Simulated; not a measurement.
# Cu2C4O8, PBE: a self-consistent calculation at fixed positions

Program: an electronic-structure code (development build), plane waves with its own PAW datasets. The cell is a known structure type with other elements put in, at an estimated volume. It was generated, and needn't be a real material.

## Input

Lengths are in Å, energies in eV and positions fractional. Keys for the starting density, mixing and convergence are left out.

```yaml
crystal:
  lattice:
    - [-2.863026, 2.863026, 3.69486]
    - [2.863026, -2.863026, 3.69486]
    - [2.863026, 2.863026, -3.69486]
  atoms:
    - { symbol: Cu, position: [0.625, 0.375, 0.25] }
    - { symbol: Cu, position: [0.375, 0.625, 0.75] }
    - { symbol: C, position: [0.0, 0.0, 0.0] }
    - { symbol: C, position: [0.0, 0.5, 0.0] }
    - { symbol: C, position: [0.5, 0.0, 0.5] }
    - { symbol: C, position: [0.0, 0.0, 0.5] }
    - { symbol: O, position: [0.78867, 0.25374, 0.53493] }
    - { symbol: O, position: [0.25374, 0.21881, 0.46507] }
    - { symbol: O, position: [0.21881, 0.25374, 0.96507] }
    - { symbol: O, position: [0.25374, 0.78867, 0.03493] }
    - { symbol: O, position: [0.21133, 0.74626, 0.46507] }
    - { symbol: O, position: [0.74626, 0.21133, 0.96507] }
    - { symbol: O, position: [0.78119, 0.74626, 0.03493] }
    - { symbol: O, position: [0.74626, 0.78119, 0.53493] }
kpoints:
  mp_grid: { grid: [4, 4, 5], shift: [0.5, 0.5, 0.5] }
magnetization:
  spin_polarized: false
scf:
  occupations: { method: fermi_dirac }
  lower_state_search: "off"
hamiltonian:
  pseudopotentials: { kind: paw }
  xc: pbe
basis:
  ecutwfc: 420
```

## Result

- Free energy: -18759.6473 eV per cell, -1339.9748 eV per atom (its zero depends on the PAW datasets)
- Energy extrapolated to zero smearing: -18759.5261 eV per cell
- Valence electrons: 102
- k-points at the start of the run: 26
- Spin: not polarised

Electrons near each atom are the smooth valence density's integral over a sphere (radii in Å: Cu 1.40, C 1.06, O 0.95). The spheres may overlap, only waves up to 11 Å⁻¹ are summed, and the values aren't ionic charges.

| Atom | Electrons |
|---|---|
| Cu 1 | 19.62 |
| Cu 2 | 19.62 |
| C 3 | 3.22 |
| C 4 | 3.22 |
| C 5 | 3.22 |
| C 6 | 3.22 |
| O 7 | 5.54 |
| O 8 | 5.54 |
| O 9 | 5.54 |
| O 10 | 5.54 |
| O 11 | 5.54 |
| O 12 | 5.54 |
| O 13 | 5.54 |
| O 14 | 5.54 |

Long-wave Fourier components of the smooth valence density, as its integral over the cell times exp(-iG·r), in electrons:

| h k l | d, Å | Re | Im |
|---|---|---|---|
| 0 1 0 | 4.526 | -13.7 | 0.00 |
| 0 1 -1 | 4.526 | 13.7 | 0.00 |
| 1 0 0 | 4.526 | -13.7 | 0.00 |
| 1 0 -1 | 4.526 | -13.7 | 0.00 |
| 1 -1 1 | 2.863 | -30.0 | 0.00 |
| 1 -1 -1 | 2.863 | 30.0 | 0.00 |
| 0 2 -1 | 2.729 | -27.4 | 0.00 |
| 1 1 0 | 2.729 | 27.4 | 0.00 |
| 1 1 -2 | 2.729 | -27.4 | 0.00 |
| 2 0 -1 | 2.729 | 27.4 | 0.00 |
| 0 1 1 | 2.420 | -17.9 | 0.00 |
| 0 1 -2 | 2.420 | 17.9 | 0.00 |
| 1 0 1 | 2.420 | 17.9 | 0.00 |
| 1 0 -2 | 2.420 | 17.9 | 0.00 |

This state isn't known to be the ground state.
